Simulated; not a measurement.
# Mn4S8, PBE: a self-consistent calculation at fixed positions

Program: an electronic-structure code (development build), plane waves with its own PAW datasets. The cell is disordered. It was generated, and needn't be a real material.

## Input

Lengths are in Å, energies in eV and positions fractional. Keys for the starting density, mixing and convergence are left out.

```yaml
crystal:
  lattice:
    - [6.44398, -0.073841, -0.497088]
    - [-1.020175, 6.561103, 0.559153]
    - [-0.659014, 0.099694, 5.976355]
  atoms:
    - { symbol: Mn, position: [0.774983, 0.131223, 0.055537] }
    - { symbol: Mn, position: [0.300638, 0.038359, 0.882863] }
    - { symbol: Mn, position: [0.27549, 0.428593, 0.564785] }
    - { symbol: Mn, position: [0.808596, 0.502571, 0.446672] }
    - { symbol: S, position: [0.146909, 0.834819, 0.487956] }
    - { symbol: S, position: [0.331452, 0.703578, 0.190377] }
    - { symbol: S, position: [0.661655, 0.513593, 0.863567] }
    - { symbol: S, position: [0.425346, 0.349086, 0.173502] }
    - { symbol: S, position: [0.067359, 0.466122, 0.927286] }
    - { symbol: S, position: [0.945811, 0.769473, 0.081097] }
    - { symbol: S, position: [0.657142, 0.871553, 0.432569] }
    - { symbol: S, position: [0.921361, 0.131845, 0.639281] }
kpoints:
  mp_grid: { grid: [3, 3, 3], shift: [0.5, 0.5, 0.0] }
magnetization:
  spin_polarized: false
scf:
  occupations: { method: fermi_dirac }
  lower_state_search: "off"
hamiltonian:
  pseudopotentials: { kind: paw }
  xc: pbe
basis:
  ecutwfc: 420
```

## Result

- Free energy: -22797.0153 eV per cell, -1899.7513 eV per atom (its zero depends on the PAW datasets)
- Energy extrapolated to zero smearing: -22796.5274 eV per cell
- Valence electrons: 108
- k-points at the start of the run: 14
- Spin: not polarised

Electrons near each atom are the smooth valence density's integral over a sphere (radii in Å: Mn 1.40, S 1.32). The spheres may overlap, only waves up to 11 Å⁻¹ are summed, and the values aren't ionic charges.

| Atom | Electrons |
|---|---|
| Mn 1 | 13.78 |
| Mn 2 | 13.82 |
| Mn 3 | 13.82 |
| Mn 4 | 13.82 |
| S 5 | 5.01 |
| S 6 | 5.12 |
| S 7 | 5.03 |
| S 8 | 5.07 |
| S 9 | 5.06 |
| S 10 | 5.07 |
| S 11 | 5.04 |
| S 12 | 5.06 |

Long-wave Fourier components of the smooth valence density, as its integral over the cell times exp(-iG·r), in electrons:

| h k l | d, Å | Re | Im |
|---|---|---|---|
| 0 1 0 | 6.541 | -7.60 | -9.69 |
| 1 0 0 | 6.277 | 4.86 | -0.40 |
| 0 0 1 | 5.886 | 0.85 | 1.41 |
| 1 -1 0 | 4.919 | -3.72 | -3.49 |
| 1 0 -1 | 4.711 | -17.8 | 0.48 |
| 0 1 1 | 4.579 | 32.9 | -3.74 |
| 1 1 0 | 4.219 | 0.73 | 0.89 |
| 1 -1 -1 | 4.208 | -11.9 | -8.90 |
| 0 1 -1 | 4.196 | 17.7 | -10.9 |
| 1 0 1 | 3.970 | 10.8 | 2.60 |
| 1 1 -1 | 3.526 | 0.51 | 8.12 |
| 1 -1 1 | 3.452 | -5.98 | 2.52 |
| 1 1 1 | 3.339 | 15.0 | -5.57 |
| 0 2 0 | 3.270 | 23.8 | -2.57 |

This state isn't known to be the ground state.
